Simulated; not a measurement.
# P2O2H4, RPBE: a self-consistent calculation at fixed positions

Program: an electronic-structure code (development build), plane waves with its own PAW datasets. The system is an isolated atom, molecule or cluster in a periodic box.

## Input

Lengths are in Å, energies in eV and positions fractional. Keys for the starting density, mixing and convergence are left out.

```yaml
crystal:
  lattice:
    - [11.809425, 0.0, 0.0]
    - [0.0, 13.255738, 0.0]
    - [0.0, 0.0, 12.54021]
  atoms:
    - { symbol: P, position: [0.429607127, 0.430704966, 0.399484175] }
    - { symbol: O, position: [0.525896469, 0.520853583, 0.376486405] }
    - { symbol: O, position: [0.600216055, 0.518470009, 0.456561334] }
    - { symbol: P, position: [0.588886456, 0.634657367, 0.521198978] }
    - { symbol: H, position: [0.500152636, 0.356164133, 0.429856092] }
    - { symbol: H, position: [0.399783945, 0.462016848, 0.50071405] }
    - { symbol: H, position: [0.469502724, 0.643835867, 0.514049187] }
    - { symbol: H, position: [0.596273968, 0.600160265, 0.623513595] }
kpoints:
  mp_grid: { grid: [1, 1, 1], shift: [0.0, 0.0, 0.0] }
magnetization:
  spin_polarized: false
scf:
  occupations: { method: fermi_dirac }
  lower_state_search: "off"
hamiltonian:
  pseudopotentials: { kind: paw }
  xc: rpbe
basis:
  ecutwfc: 420
```

## Result

- Free energy: -2715.9158 eV per cell, -339.4895 eV per atom (its zero depends on the PAW datasets)
- Energy extrapolated to zero smearing: -2715.9158 eV per cell
- Valence electrons: 26
- k-points at the start of the run: 1
- Spin: not polarised

Electrons near each atom are the smooth valence density's integral over a sphere (radii in Å: P 1.39, O 0.95, H 0.66). The spheres may overlap, only waves up to 11 Å⁻¹ are summed, and the values aren't ionic charges.

| Atom | Electrons |
|---|---|
| P 1 | 5.64 |
| O 2 | 5.98 |
| O 3 | 5.94 |
| P 4 | 5.34 |
| H 5 | 0.82 |
| H 6 | 0.79 |
| H 7 | 0.75 |
| H 8 | 0.80 |

Long-wave Fourier components of the smooth valence density, as its integral over the cell times exp(-iG·r), in electrons:

| h k l | d, Å | Re | Im |
|---|---|---|---|
| 0 1 0 | 13.256 | -22.1 | 3.35 |
| 0 0 1 | 12.540 | -21.8 | -7.64 |
| 1 0 0 | 11.809 | -22.2 | 4.75 |
| 0 1 1 | 9.110 | 16.8 | 4.08 |
| 0 1 -1 | 9.110 | 19.9 | -10.5 |
| 1 1 0 | 8.818 | 15.5 | -6.59 |
| 1 -1 0 | 8.818 | 22.3 | -1.27 |
| 1 0 1 | 8.597 | 18.3 | 2.45 |
| 1 0 -1 | 8.597 | 18.6 | -11.4 |
| 1 1 1 | 7.213 | -11.5 | -0.10 |
| 1 1 -1 | 7.213 | -13.8 | 12.6 |
| 1 -1 1 | 7.213 | -19.9 | -5.74 |
| 1 -1 -1 | 7.213 | -17.1 | 7.98 |
| 0 2 0 | 6.628 | 13.7 | -4.02 |

This state isn't known to be the ground state.
